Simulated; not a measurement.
# SrF6Cr, r2SCAN: a self-consistent calculation at fixed positions

Program: an electronic-structure code (development build), plane waves with its own PAW datasets. The cell is strained, with displaced atoms. It was generated, and needn't be a real material.

## Input

Lengths are in Å, energies in eV and positions fractional. Keys for the starting density, mixing and convergence are left out.

```yaml
crystal:
  lattice:
    - [3.697193, 2.065063, 2.191342]
    - [-3.828205, 2.117481, 2.34788]
    - [-0.02011, -4.172769, 2.260843]
  atoms:
    - { symbol: Sr, position: [0.508645, 0.523089, 0.522241] }
    - { symbol: F, position: [0.261695, 0.879223, 0.258169] }
    - { symbol: F, position: [0.26145, 0.254009, 0.898232] }
    - { symbol: F, position: [0.878804, 0.264862, 0.27034] }
    - { symbol: F, position: [0.738626, 0.121623, 0.738916] }
    - { symbol: F, position: [0.113528, 0.722898, 0.736474] }
    - { symbol: F, position: [0.762123, 0.760382, 0.115614] }
    - { symbol: Cr, position: [0.014659, 0.998132, 0.976098] }
kpoints:
  mp_grid: { grid: [4, 4, 4], shift: [0.0, 0.0, 0.0] }
magnetization:
  spin_polarized: true
scf:
  occupations: { method: fermi_dirac }
hamiltonian:
  pseudopotentials: { kind: paw }
  xc: r2scan
total_charge: 1
basis:
  ecutwfc: 500
```

## Result

- Free energy: -11807.8637 eV per cell, -1475.9830 eV per atom (its zero depends on the PAW datasets)
- Energy extrapolated to zero smearing: -11807.8530 eV per cell
- Valence electrons: 65
- k-points at the start of the run: 36
- Spin: collinear
- Total spin moment of the cell: about 1.0 μB

Electrons near each atom are the smooth valence density's integral over a sphere (radii in Å: Sr 1.40, F 0.96, Cr 1.40). The spheres may overlap, only waves up to 11 Å⁻¹ are summed, and the values aren't ionic charges. The spin moments are the program's own, from other spheres that don't overlap.

| Atom | Electrons | Spin moment, μB |
|---|---|---|
| Sr 1 | 7.84 | 0.00 |
| F 2 | 6.66 | -0.01 |
| F 3 | 6.72 | -0.02 |
| F 4 | 6.62 | -0.05 |
| F 5 | 6.66 | -0.01 |
| F 6 | 6.68 | 0.01 |
| F 7 | 6.68 | -0.03 |
| Cr 8 | 15.11 | 0.89 |

Long-wave Fourier components of the smooth valence density, as its integral over the cell times exp(-iG·r), in electrons:

| h k l | d, Å | Re | Im |
|---|---|---|---|
| 0 1 0 | 4.785 | 12.3 | 1.02 |
| 0 0 1 | 4.600 | 12.0 | 2.05 |
| 1 0 0 | 4.582 | 12.9 | -0.34 |
| 1 -1 0 | 3.760 | 9.56 | -0.73 |
| 0 1 -1 | 3.673 | 11.5 | -0.54 |
| 1 0 -1 | 3.629 | 10.8 | -2.14 |
| 0 1 1 | 3.047 | 16.9 | -0.60 |
| 1 1 0 | 2.990 | 15.8 | -0.03 |
| 1 0 1 | 2.964 | 15.8 | -1.23 |
| 1 -1 -1 | 2.938 | 14.0 | -3.31 |
| 1 -1 1 | 2.885 | 13.7 | -0.29 |
| 1 1 -1 | 2.847 | 11.5 | -0.53 |
| 0 2 0 | 2.393 | -7.01 | -0.65 |
| 1 -2 0 | 2.349 | -9.62 | -1.42 |

This state isn't known to be the ground state.
